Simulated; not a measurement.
# Fe4H4O8, LDA: a self-consistent calculation at fixed positions

Program: an electronic-structure code (development build), plane waves with its own PAW datasets. The cell matches entry 9002159 of the Crystallography Open Database, at 0.964 times its volume per atom.

## Input

Lengths are in Å, energies in eV and positions fractional. Keys for the starting density, mixing and convergence are left out.

```yaml
crystal:
  lattice:
    - [9.79925896, 0.0, 0.0]
    - [0.0, 2.9784357, 0.0]
    - [0.0, 0.0, 4.52821416]
  atoms:
    - { symbol: Fe, position: [0.1459, 0.25, 0.9511] }
    - { symbol: Fe, position: [0.3541, 0.75, 0.4511] }
    - { symbol: Fe, position: [0.6459, 0.25, 0.5489] }
    - { symbol: Fe, position: [0.8541, 0.75, 0.0489] }
    - { symbol: H, position: [0.895, 0.25, 0.589] }
    - { symbol: H, position: [0.605, 0.75, 0.089] }
    - { symbol: H, position: [0.395, 0.25, 0.911] }
    - { symbol: H, position: [0.105, 0.75, 0.411] }
    - { symbol: O, position: [0.8006, 0.25, 0.286] }
    - { symbol: O, position: [0.6994, 0.75, 0.786] }
    - { symbol: O, position: [0.3006, 0.25, 0.214] }
    - { symbol: O, position: [0.1994, 0.75, 0.714] }
    - { symbol: O, position: [0.9501, 0.25, 0.791] }
    - { symbol: O, position: [0.5499, 0.75, 0.291] }
    - { symbol: O, position: [0.4501, 0.25, 0.709] }
    - { symbol: O, position: [0.0499, 0.75, 0.209] }
kpoints:
  mp_grid: { grid: [2, 6, 4], shift: [0.0, 0.0, 0.0] }
magnetization:
  spin_polarized: false
scf:
  occupations: { method: methfessel_paxton, width: 0.0367 }
  lower_state_search: "off"
hamiltonian:
  pseudopotentials: { kind: paw }
  xc: lda
basis:
  ecutwfc: 420
```

## Result

- Free energy: -22180.9678 eV per cell, -1386.3105 eV per atom (its zero depends on the PAW datasets)
- Energy extrapolated to zero smearing: -22180.9677 eV per cell
- Valence electrons: 116
- k-points at the start of the run: 24
- Spin: not polarised

Electrons near each atom are the smooth valence density's integral over a sphere (radii in Å: Fe 1.40, H 0.66, O 0.95). The spheres may overlap, only waves up to 11 Å⁻¹ are summed, and the values aren't ionic charges.

| Atom | Electrons |
|---|---|
| Fe 1 | 16.33 |
| Fe 2 | 16.33 |
| Fe 3 | 16.33 |
| Fe 4 | 16.33 |
| H 5 | 0.84 |
| H 6 | 0.84 |
| H 7 | 0.84 |
| H 8 | 0.84 |
| O 9 | 5.63 |
| O 10 | 5.63 |
| O 11 | 5.63 |
| O 12 | 5.63 |
| O 13 | 5.72 |
| O 14 | 5.72 |
| O 15 | 5.72 |
| O 16 | 5.72 |

Long-wave Fourier components of the smooth valence density, as its integral over the cell times exp(-iG·r), in electrons:

| h k l | d, Å | Re | Im |
|---|---|---|---|
| 2 0 0 | 4.900 | -13.4 | 0.00 |
| 1 0 1 | 4.111 | 31.9 | 0.00 |
| 1 0 -1 | 4.111 | 31.9 | 0.00 |
| 2 0 1 | 3.325 | 12.9 | 0.00 |
| 2 0 -1 | 3.325 | -12.9 | 0.00 |
| 3 0 1 | 2.649 | -31.2 | 0.00 |
| 3 0 -1 | 2.649 | -31.2 | 0.00 |
| 2 1 0 | 2.545 | -19.5 | 0.00 |
| 2 -1 0 | 2.545 | 19.5 | 0.00 |
| 0 1 1 | 2.488 | 13.0 | 0.00 |
| 0 1 -1 | 2.488 | -13.0 | 0.00 |
| 4 0 0 | 2.450 | -26.7 | 0.00 |
| 1 1 1 | 2.412 | -32.5 | 0.00 |
| 1 1 -1 | 2.412 | -32.5 | 0.00 |

This state isn't known to be the ground state.
